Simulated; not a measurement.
# LiSiCu3Pb2, r2SCAN: a self-consistent calculation at fixed positions

Program: an electronic-structure code (development build), plane waves with its own PAW datasets. The cell is a stack of two films. It was generated, and needn't be a real material.

## Input

Lengths are in Å, energies in eV and positions fractional. Keys for the starting density, mixing and convergence are left out.

```yaml
crystal:
  lattice:
    - [4.308133, 0.010645, 0.03661]
    - [-2.144848, 3.886665, -0.096928]
    - [0.064866, -0.160857, 7.833292]
  atoms:
    - { symbol: Li, position: [0.935614, 0.359582, 0.34281] }
    - { symbol: Si, position: [0.560982, 0.691655, 0.144199] }
    - { symbol: Cu, position: [0.237708, 0.037831, 0.256632] }
    - { symbol: Cu, position: [0.924128, 0.401803, 0.047162] }
    - { symbol: Cu, position: [0.026254, 0.307677, 0.712309] }
    - { symbol: Pb, position: [0.355099, 0.94446, 0.850834] }
    - { symbol: Pb, position: [0.689484, 0.63755, 0.564089] }
kpoints:
  mp_grid: { grid: [5, 5, 3], shift: [0.0, 0.0, 0.5] }
magnetization:
  spin_polarized: false
scf:
  occupations: { method: methfessel_paxton, width: 0.0282 }
  lower_state_search: "off"
hamiltonian:
  pseudopotentials: { kind: paw }
  xc: r2scan
basis:
  ecutwfc: 500
```

## Result

- Free energy: -44577.9918 eV per cell, -6368.2845 eV per atom (its zero depends on the PAW datasets)
- Energy extrapolated to zero smearing: -44577.9918 eV per cell
- Valence electrons: 92
- k-points at the start of the run: 38
- Spin: not polarised

Electrons near each atom are the smooth valence density's integral over a sphere (radii in Å: Li 1.40, Si 1.40, Cu 1.40, Pb 1.40). The spheres may overlap, only waves up to 11 Å⁻¹ are summed, and the values aren't ionic charges.

| Atom | Electrons |
|---|---|
| Li 1 | 2.94 |
| Si 2 | 3.11 |
| Cu 3 | 18.31 |
| Cu 4 | 18.51 |
| Cu 5 | 18.53 |
| Pb 6 | 12.09 |
| Pb 7 | 12.05 |

Long-wave Fourier components of the smooth valence density, as its integral over the cell times exp(-iG·r), in electrons:

| h k l | d, Å | Re | Im |
|---|---|---|---|
| 0 0 1 | 7.828 | 8.78 | 4.35 |
| 0 0 2 | 3.914 | -14.6 | -12.6 |
| 0 1 0 | 3.889 | -2.52 | -17.7 |
| 1 0 0 | 3.777 | 22.4 | -8.42 |
| 1 -1 0 | 3.760 | -13.7 | -2.87 |
| 0 1 -1 | 3.541 | -3.79 | 3.25 |
| 1 -1 1 | 3.436 | -46.5 | -6.09 |
| 0 1 1 | 3.428 | 1.49 | -18.4 |
| 1 0 -1 | 3.408 | 14.9 | -6.97 |
| 1 0 1 | 3.395 | 0.04 | 0.42 |
| 1 -1 -1 | 3.345 | -1.52 | 4.17 |
| 0 1 -2 | 2.817 | -16.7 | -7.02 |
| 1 -1 2 | 2.759 | 3.52 | -0.99 |
| 1 0 -2 | 2.725 | -16.8 | 39.8 |

This state isn't known to be the ground state.
